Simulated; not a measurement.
# Ba2, PBE: a self-consistent calculation at fixed positions

Program: an electronic-structure code (development build), plane waves with its own PAW datasets. The system is an isolated atom, molecule or cluster in a periodic box.

## Input

Lengths are in Å, energies in eV and positions fractional. Keys for the starting density, mixing and convergence are left out.

```yaml
crystal:
  lattice:
    - [11.50756, 0.0, 0.0]
    - [0.0, 11.50756, 0.0]
    - [0.0, 0.0, 11.50756]
  atoms:
    - { symbol: Ba, position: [0.5, 0.5, 0.323804053], spin: 2.0 }
    - { symbol: Ba, position: [0.5, 0.5, 0.676195947] }
kpoints:
  mp_grid: { grid: [1, 1, 1], shift: [0.0, 0.0, 0.0] }
magnetization:
  spin_polarized: true
scf:
  occupations: { method: gaussian, width: 0.1676 }
hamiltonian:
  pseudopotentials: { kind: paw }
  xc: pbe
basis:
  ecutwfc: 420
```

## Result

- Free energy: -11895.5937 eV per cell, -5947.7968 eV per atom (its zero depends on the PAW datasets)
- Energy extrapolated to zero smearing: -11895.5344 eV per cell
- Valence electrons: 20
- k-points at the start of the run: 1
- Spin: collinear
- Total spin moment of the cell: about 2.0 μB

Electrons near each atom are the smooth valence density's integral over a sphere (radii in Å: Ba 1.40). The spheres may overlap, only waves up to 11 Å⁻¹ are summed, and the values aren't ionic charges. The spin moments are the program's own, from other spheres that don't overlap.

| Atom | Electrons | Spin moment, μB |
|---|---|---|
| Ba 1 | 7.32 | 0.40 |
| Ba 2 | 7.32 | 0.40 |

Long-wave Fourier components of the smooth valence density, as its integral over the cell times exp(-iG·r), in electrons:

| h k l | d, Å | Re | Im |
|---|---|---|---|
| 0 0 1 | 11.508 | -8.30 | 0.00 |
| 0 1 0 | 11.508 | -18.1 | 0.00 |
| 1 0 0 | 11.508 | -18.1 | 0.00 |
| 0 1 1 | 8.137 | 7.53 | 0.00 |
| 0 1 -1 | 8.137 | 7.53 | 0.00 |
| 1 0 1 | 8.137 | 7.53 | 0.00 |
| 1 0 -1 | 8.137 | 7.53 | 0.00 |
| 1 1 0 | 8.137 | 16.5 | 0.00 |
| 1 -1 0 | 8.137 | 16.5 | 0.00 |
| 1 1 1 | 6.644 | -6.88 | 0.00 |
| 1 1 -1 | 6.644 | -6.88 | 0.00 |
| 1 -1 1 | 6.644 | -6.88 | 0.00 |
| 1 -1 -1 | 6.644 | -6.88 | 0.00 |
| 0 0 2 | 5.754 | -7.54 | 0.00 |

This state isn't known to be the ground state.
